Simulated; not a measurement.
# C2PtRb2, PBE: a self-consistent calculation at fixed positions

Program: an electronic-structure code (development build), plane waves with its own PAW datasets. The cell is disordered. It was generated, and needn't be a real material.

## Input

Lengths are in Å, energies in eV and positions fractional. Keys for the starting density, mixing and convergence are left out.

```yaml
crystal:
  lattice:
    - [4.713997, 0.70309, -0.396229]
    - [-0.473803, 6.262333, 0.003114]
    - [0.982983, -0.074504, 4.434673]
  atoms:
    - { symbol: C, position: [0.40347, 0.690542, 0.770121] }
    - { symbol: C, position: [0.250826, 0.815222, 0.423011] }
    - { symbol: Pt, position: [0.092191, 0.345242, 0.617373] }
    - { symbol: Rb, position: [0.472838, 0.133399, 0.040605] }
    - { symbol: Rb, position: [0.802115, 0.627606, 0.183654] }
kpoints:
  mp_grid: { grid: [4, 3, 4], shift: [0.5, 0.0, 0.0] }
magnetization:
  spin_polarized: false
scf:
  occupations: { method: fermi_dirac }
  lower_state_search: "off"
hamiltonian:
  pseudopotentials: { kind: paw }
  xc: pbe
basis:
  ecutwfc: 420
```

## Result

- Free energy: -19549.5452 eV per cell, -3909.9090 eV per atom (its zero depends on the PAW datasets)
- Energy extrapolated to zero smearing: -19549.5028 eV per cell
- Valence electrons: 44
- k-points at the start of the run: 24
- Spin: not polarised

Electrons near each atom are the smooth valence density's integral over a sphere (radii in Å: C 1.06, Pt 1.40, Rb 1.40). The spheres may overlap, only waves up to 11 Å⁻¹ are summed, and the values aren't ionic charges.

| Atom | Electrons |
|---|---|
| C 1 | 3.11 |
| C 2 | 3.12 |
| Pt 3 | 16.71 |
| Rb 4 | 7.50 |
| Rb 5 | 7.54 |

Long-wave Fourier components of the smooth valence density, as its integral over the cell times exp(-iG·r), in electrons:

| h k l | d, Å | Re | Im |
|---|---|---|---|
| 0 1 0 | 6.258 | -9.15 | -6.80 |
| 1 0 0 | 4.728 | 5.42 | -8.22 |
| 0 0 1 | 4.500 | -4.57 | 4.16 |
| 1 1 0 | 3.921 | -16.7 | -6.89 |
| 0 1 -1 | 3.729 | -2.18 | 7.72 |
| 1 -1 0 | 3.640 | -3.67 | 5.23 |
| 0 1 1 | 3.583 | 14.1 | -0.16 |
| 1 0 1 | 3.500 | -3.20 | 12.8 |
| 0 2 0 | 3.129 | -8.06 | 2.01 |
| 1 1 1 | 3.087 | 3.92 | 3.98 |
| 1 0 -1 | 3.063 | -18.4 | 3.09 |
| 1 -1 1 | 3.023 | -13.8 | -12.8 |
| 1 1 -1 | 2.841 | -1.17 | 6.79 |
| 1 2 0 | 2.707 | 7.15 | 15.3 |

This state isn't known to be the ground state.
